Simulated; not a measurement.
# Ge6Au6Y6, r2SCAN: a self-consistent calculation at fixed positions

Program: an electronic-structure code (development build), plane waves with its own PAW datasets. The cell is a slab in vacuum. It was generated, and needn't be a real material.

## Input

Lengths are in Å, energies in eV and positions fractional. Keys for the starting density, mixing and convergence are left out.

```yaml
crystal:
  lattice:
    - [4.473087, 0.0, 0.0]
    - [-0.14666, 7.456367, 0.0]
    - [0.0, 0.0, 22.023979]
  atoms:
    - { symbol: Ge, position: [0.626531, 0.152141, 0.08679] }
    - { symbol: Ge, position: [0.127879, 0.152386, 0.26645] }
    - { symbol: Ge, position: [0.725816, 0.138517, 0.431104] }
    - { symbol: Ge, position: [0.09938, 0.64973, 0.154617] }
    - { symbol: Ge, position: [0.686973, 0.655321, 0.318734] }
    - { symbol: Ge, position: [0.223884, 0.660222, 0.491046] }
    - { symbol: Au, position: [0.571469, 0.73694, 0.089132] }
    - { symbol: Au, position: [0.168942, 0.743994, 0.260898] }
    - { symbol: Au, position: [0.70755, 0.717244, 0.436503] }
    - { symbol: Au, position: [0.101653, 0.251078, 0.142059] }
    - { symbol: Au, position: [0.661865, 0.22056, 0.320693] }
    - { symbol: Au, position: [0.216819, 0.211531, 0.49469] }
    - { symbol: "Y", position: [0.114576, 0.942144, 0.029081] }
    - { symbol: "Y", position: [0.656715, 0.952816, 0.202523] }
    - { symbol: "Y", position: [0.173575, 0.948165, 0.372722] }
    - { symbol: "Y", position: [0.077699, 0.460054, 0.025699] }
    - { symbol: "Y", position: [0.611256, 0.449079, 0.198935] }
    - { symbol: "Y", position: [0.154659, 0.455474, 0.374491] }
kpoints:
  mp_grid: { grid: [4, 3, 1], shift: [0.5, 0.0, 0.0] }
magnetization:
  spin_polarized: false
scf:
  occupations: { method: gaussian, width: 0.2222 }
  lower_state_search: "off"
hamiltonian:
  pseudopotentials: { kind: paw }
  xc: r2scan
basis:
  ecutwfc: 500
```

## Result

- Free energy: -127964.0297 eV per cell, -7109.1128 eV per atom (its zero depends on the PAW datasets)
- Energy extrapolated to zero smearing: -127963.8873 eV per cell
- Valence electrons: 264
- k-points at the start of the run: 6
- Spin: not polarised

Electrons near each atom are the smooth valence density's integral over a sphere (radii in Å: Ge 1.40, Au 1.40, Y 1.40). The spheres may overlap, only waves up to 11 Å⁻¹ are summed, and the values aren't ionic charges.

| Atom | Electrons |
|---|---|
| Ge 1 | 12.98 |
| Ge 2 | 13.09 |
| Ge 3 | 12.95 |
| Ge 4 | 13.13 |
| Ge 5 | 13.05 |
| Ge 6 | 12.73 |
| Au 7 | 17.93 |
| Au 8 | 18.09 |
| Au 9 | 17.97 |
| Au 10 | 17.98 |
| Au 11 | 18.09 |
| Au 12 | 17.72 |
| Y 13 | 8.72 |
| Y 14 | 8.81 |
| Y 15 | 8.87 |
| Y 16 | 8.65 |
| Y 17 | 8.82 |
| Y 18 | 8.80 |

Long-wave Fourier components of the smooth valence density, as its integral over the cell times exp(-iG·r), in electrons:

| h k l | d, Å | Re | Im |
|---|---|---|---|
| 0 0 1 | 22.024 | -19.2 | -160 |
| 0 0 2 | 11.012 | 9.15 | -1.56 |
| 0 1 0 | 7.456 | 2.72 | 2.74 |
| 0 0 3 | 7.341 | -19.3 | -47.7 |
| 0 1 1 | 7.063 | 2.69 | 1.28 |
| 0 1 -1 | 7.063 | -2.88 | 5.08 |
| 0 1 2 | 6.174 | 0.02 | 3.46 |
| 0 1 -2 | 6.174 | 1.99 | -3.50 |
| 0 0 4 | 5.506 | 7.93 | -7.63 |
| 0 1 3 | 5.231 | 9.08 | -0.74 |
| 0 1 -3 | 5.231 | 4.37 | 4.29 |
| 1 0 0 | 4.472 | 11.7 | -8.81 |
| 0 1 4 | 4.429 | -1.29 | 1.24 |
| 0 1 -4 | 4.429 | 10.7 | 12.0 |

This state isn't known to be the ground state.
